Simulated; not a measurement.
# Nb2B2O8, r2SCAN: a self-consistent calculation at fixed positions

Program: an electronic-structure code (development build), plane waves with its own PAW datasets. The cell is a crystal's, with a point defect. It was generated, and needn't be a real material.

## Input

Lengths are in Å, energies in eV and positions fractional. Keys for the starting density, mixing and convergence are left out.

```yaml
crystal:
  lattice:
    - [-3.044549, 3.069604, 2.565947]
    - [3.147034, -3.159352, 2.784091]
    - [3.09687, 3.211672, -2.667792]
  atoms:
    - { symbol: Nb, position: [0.885689, 0.143154, 0.761934] }
    - { symbol: Nb, position: [0.132041, 0.880876, 0.247194] }
    - { symbol: B, position: [0.619194, 0.378591, 0.254816] }
    - { symbol: O, position: [0.381548, 0.632193, 0.760145] }
    - { symbol: B, position: [0.264277, 0.193467, 0.07137] }
    - { symbol: O, position: [0.20417, 0.623495, 0.926815] }
    - { symbol: O, position: [0.62851, 0.201498, 0.443313] }
    - { symbol: O, position: [0.196786, 0.262062, 0.570991] }
    - { symbol: O, position: [0.733045, 0.807417, 0.937496] }
    - { symbol: O, position: [0.795518, 0.719788, 0.44628] }
    - { symbol: O, position: [0.371053, 0.790555, 0.567627] }
    - { symbol: O, position: [0.817471, 0.387305, 0.078795] }
kpoints:
  mp_grid: { grid: [5, 4, 4], shift: [0.0, 0.5, 0.0] }
magnetization:
  spin_polarized: false
scf:
  occupations: { method: fermi_dirac }
  lower_state_search: "off"
hamiltonian:
  pseudopotentials: { kind: paw }
  xc: r2scan
basis:
  ecutwfc: 500
```

## Result

- Free energy: -13974.0896 eV per cell, -1164.5075 eV per atom (its zero depends on the PAW datasets)
- Energy extrapolated to zero smearing: -13974.0295 eV per cell
- Valence electrons: 80
- k-points at the start of the run: 40
- Spin: not polarised

Electrons near each atom are the smooth valence density's integral over a sphere (radii in Å: Nb 1.40, B 1.15, O 0.95). The spheres may overlap, only waves up to 11 Å⁻¹ are summed, and the values aren't ionic charges.

| Atom | Electrons |
|---|---|
| Nb 1 | 12.18 |
| Nb 2 | 12.09 |
| B 3 | 4.82 |
| O 4 | 6.03 |
| B 5 | 3.61 |
| O 6 | 5.97 |
| O 7 | 5.92 |
| O 8 | 5.83 |
| O 9 | 5.87 |
| O 10 | 5.90 |
| O 11 | 5.81 |
| O 12 | 5.93 |

Long-wave Fourier components of the smooth valence density, as the integral over the cell of the density times exp(-iG·r), in electrons:

| h k l | d, Å | Re | Im |
|---|---|---|---|
| 0 0 1 | 4.465 | -2.27 | 4.49 |
| 1 -1 0 | 4.387 | -2.75 | 4.38 |
| 0 1 -1 | 4.139 | -7.73 | 4.62 |
| 0 1 0 | 4.138 | 3.87 | 4.18 |
| 1 0 0 | 4.004 | 6.43 | 0.32 |
| 1 0 -1 | 3.985 | 6.08 | 4.03 |
| 1 -1 1 | 3.139 | -27.5 | 3.48 |
| 1 -1 -1 | 3.120 | 23.0 | 1.39 |
| 1 1 -1 | 2.672 | 2.20 | -1.10 |
| 1 -2 1 | 2.518 | 3.15 | 0.40 |
| 1 -2 0 | 2.513 | 3.51 | -3.97 |
| 0 1 -2 | 2.510 | 1.72 | 0.15 |
| 0 1 1 | 2.510 | -3.70 | 0.60 |
| 1 0 1 | 2.484 | 6.71 | 0.31 |

This state isn't known to be the ground state.
